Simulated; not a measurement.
# Yb4Zr2, r2SCAN: a self-consistent calculation at fixed positions

Program: an electronic-structure code (development build), plane waves with its own PAW datasets. The cell is a known structure type with other elements put in, then strained and with its atoms displaced. It was generated, and needn't be a real material.

## Input

Lengths are in Å, energies in eV and positions fractional. Keys for the starting density, mixing and convergence are left out.

```yaml
crystal:
  lattice:
    - [2.858256, 4.968087, 0.020477]
    - [2.911524, -4.998873, 0.023208]
    - [-0.046067, 0.001664, -6.100509]
  atoms:
    - { symbol: Yb, position: [0.67416, 0.339456, 0.74322] }
    - { symbol: Yb, position: [0.332827, 0.65953, 0.247948] }
    - { symbol: Zr, position: [0.325055, 0.663136, 0.754133] }
    - { symbol: Zr, position: [0.674161, 0.34228, 0.249743] }
    - { symbol: Yb, position: [0.006297, 0.000858, 0.010034] }
    - { symbol: Yb, position: [0.001847, 8.9e-05, 0.503667] }
kpoints:
  mp_grid: { grid: [4, 4, 3], shift: [0.5, 0.5, 0.5] }
magnetization:
  spin_polarized: false
scf:
  occupations: { method: fermi_dirac }
  lower_state_search: standard
hamiltonian:
  pseudopotentials: { kind: paw }
  xc: r2scan
basis:
  ecutwfc: 500
```

## Result

- Free energy: -63611.1605 eV per cell, -10601.8601 eV per atom (its zero depends on the PAW datasets)
- Energy extrapolated to zero smearing: -63610.9055 eV per cell
- Valence electrons: 120
- k-points at the start of the run: 24
- Spin: not polarised

Electrons near each atom are the smooth valence density's integral over a sphere (radii in Å: Yb 1.40, Zr 1.40). The spheres may overlap, only waves up to 11 Å⁻¹ are summed, and the values aren't ionic charges.

| Atom | Electrons |
|---|---|
| Yb 1 | 22.08 |
| Yb 2 | 22.09 |
| Zr 3 | 9.89 |
| Zr 4 | 9.90 |
| Yb 5 | 22.06 |
| Yb 6 | 22.05 |

Long-wave Fourier components of the smooth valence density, as its integral over the cell times exp(-iG·r), in electrons:

| h k l | d, Å | Re | Im |
|---|---|---|---|
| 0 0 1 | 6.100 | -0.40 | -0.89 |
| 0 1 0 | 5.016 | 9.35 | -0.03 |
| 1 -1 0 | 4.983 | 11.8 | -0.61 |
| 1 0 0 | 4.970 | 13.1 | -0.64 |
| 0 1 -1 | 3.900 | -18.6 | 1.37 |
| 1 0 -1 | 3.877 | 19.5 | -1.62 |
| 1 -1 1 | 3.860 | 19.7 | -1.19 |
| 1 -1 -1 | 3.858 | -19.4 | 2.44 |
| 0 1 1 | 3.849 | 18.9 | 0.52 |
| 1 0 1 | 3.829 | -19.2 | -1.58 |
| 0 0 2 | 3.050 | -11.7 | -4.37 |
| 1 -2 0 | 2.892 | 75.1 | -1.13 |
| 1 1 0 | 2.885 | 74.9 | -1.67 |
| 2 -1 0 | 2.866 | 74.6 | -2.80 |

This state isn't known to be the ground state.
